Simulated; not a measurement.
# Ge3O6, a composed functional: a self-consistent calculation at fixed positions

Program: an electronic-structure code (development build), plane waves with its own PAW datasets. The cell matches entry 2300365 of the Crystallography Open Database, at 1.036 times its volume per atom.

## Input

Lengths are in Å, energies in eV and positions fractional. Keys for the starting density, mixing and convergence are left out.

```yaml
crystal:
  lattice:
    - [2.524034, 4.371754, 0.0]
    - [-2.524034, 4.371754, 0.0]
    - [0.0, 0.0, 5.719625]
  atoms:
    - { symbol: Ge, position: [0.45124, 0.54876, 0.3333] }
    - { symbol: Ge, position: [0.0, 0.45124, 0.66663] }
    - { symbol: Ge, position: [0.54876, 0.0, 0.99997] }
    - { symbol: O, position: [0.3974, 0.9048, 0.24285] }
    - { symbol: O, position: [0.6978, 0.3974, 0.57618] }
    - { symbol: O, position: [0.9048, 0.6978, 0.90952] }
    - { symbol: O, position: [0.3022, 0.0952, 0.75715] }
    - { symbol: O, position: [0.0952, 0.6026, 0.42382] }
    - { symbol: O, position: [0.6026, 0.3022, 0.09048] }
kpoints:
  mp_grid: { grid: [4, 4, 3], shift: [0.0, 0.0, 0.5] }
magnetization:
  spin_polarized: false
scf:
  occupations: { method: fermi_dirac, width: 0.0127 }
  lower_state_search: "off"
hamiltonian:
  pseudopotentials: { kind: paw }
  xc: { exchange: rpbe, correlation: pbe }
basis:
  ecutwfc: 420
```

## Result

- Free energy: -16316.8955 eV per cell, -1812.9884 eV per atom (its zero depends on the PAW datasets)
- Energy extrapolated to zero smearing: -16316.8955 eV per cell
- Valence electrons: 78
- k-points at the start of the run: 10
- Spin: not polarised

Electrons near each atom are the smooth valence density's integral over a sphere (radii in Å: Ge 1.40, O 0.95). The spheres may overlap, only waves up to 11 Å⁻¹ are summed, and the values aren't ionic charges.

| Atom | Electrons |
|---|---|
| Ge 1 | 14.85 |
| Ge 2 | 14.85 |
| Ge 3 | 14.85 |
| O 4 | 5.82 |
| O 5 | 5.82 |
| O 6 | 5.82 |
| O 7 | 5.82 |
| O 8 | 5.82 |
| O 9 | 5.82 |

Long-wave Fourier components of the smooth valence density, as its integral over the cell times exp(-iG·r), in electrons:

| h k l | d, Å | Re | Im |
|---|---|---|---|
| 0 1 0 | 4.372 | -13.2 | 0.00 |
| 1 0 0 | 4.372 | -13.2 | 0.00 |
| 1 1 0 | 4.372 | -13.2 | 0.00 |
| 1 1 1 | 3.473 | -7.96 | -13.8 |
| 1 1 -1 | 3.473 | -16.4 | 28.5 |
| 0 1 1 | 3.473 | 32.9 | 0.01 |
| 0 1 -1 | 3.473 | 15.9 | 0.00 |
| 1 0 1 | 3.473 | -16.4 | 28.5 |
| 1 0 -1 | 3.473 | -7.97 | -13.8 |
| 1 2 0 | 2.524 | -17.6 | -5.46 |
| 1 -1 0 | 2.524 | -17.6 | -5.46 |
| 2 1 0 | 2.524 | -17.6 | 5.46 |
| 1 1 2 | 2.393 | -9.82 | 17.0 |
| 1 1 -2 | 2.393 | 4.32 | 7.50 |

This state isn't known to be the ground state.
